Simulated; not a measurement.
# U3Si, PBE: a self-consistent calculation at fixed positions

Program: an electronic-structure code (development build), plane waves with its own PAW datasets. The cell matches entry 1534279 of the Crystallography Open Database, at 1.024 times its volume per atom.

## Input

Lengths are in Å, energies in eV and positions fractional. Keys for the starting density, mixing and convergence are left out.

```yaml
crystal:
  lattice:
    - [4.380437, 0.0, 0.0]
    - [0.0, 4.380437, 0.0]
    - [0.0, 0.0, 4.380437]
  atoms:
    - { symbol: U, position: [0.0, 0.5, 0.5] }
    - { symbol: U, position: [0.5, 0.0, 0.5] }
    - { symbol: U, position: [0.5, 0.5, 0.0] }
    - { symbol: Si, position: [0.0, 0.0, 0.0] }
kpoints:
  mp_grid: { grid: [4, 4, 4], shift: [0.0, 0.0, 0.0] }
magnetization:
  spin_polarized: false
scf:
  occupations: { method: fermi_dirac }
  lower_state_search: "off"
hamiltonian:
  pseudopotentials: { kind: paw }
  xc: pbe
basis:
  ecutwfc: 420
```

## Result

- Free energy: -42908.2116 eV per cell, -10727.0529 eV per atom (its zero depends on the PAW datasets)
- Energy extrapolated to zero smearing: -42908.0245 eV per cell
- Valence electrons: 46
- k-points at the start of the run: 10
- Spin: not polarised

Electrons near each atom are the smooth valence density's integral over a sphere (radii in Å: U 1.40, Si 1.40). The spheres may overlap, only waves up to 11 Å⁻¹ are summed, and the values aren't ionic charges.

| Atom | Electrons |
|---|---|
| U 1 | 11.24 |
| U 2 | 11.24 |
| U 3 | 11.24 |
| Si 4 | 3.43 |

Long-wave Fourier components of the smooth valence density, as the integral over the cell of the density times exp(-iG·r), in electrons:

| h k l | d, Å | Re | Im |
|---|---|---|---|
| 0 0 1 | 4.380 | -6.58 | 0.00 |
| 0 1 0 | 4.380 | -6.58 | 0.00 |
| 1 0 0 | 4.380 | -6.58 | 0.00 |
| 0 1 1 | 3.097 | -4.49 | 0.00 |
| 0 1 -1 | 3.097 | -4.49 | 0.00 |
| 1 0 1 | 3.097 | -4.49 | 0.00 |
| 1 0 -1 | 3.097 | -4.49 | 0.00 |
| 1 1 0 | 3.097 | -4.49 | 0.00 |
| 1 -1 0 | 3.097 | -4.49 | 0.00 |
| 1 1 1 | 2.529 | 12.1 | 0.00 |
| 1 1 -1 | 2.529 | 12.1 | 0.00 |
| 1 -1 1 | 2.529 | 12.1 | 0.00 |
| 1 -1 -1 | 2.529 | 12.1 | 0.00 |
| 0 0 2 | 2.190 | 7.92 | 0.00 |

This state isn't known to be the ground state.
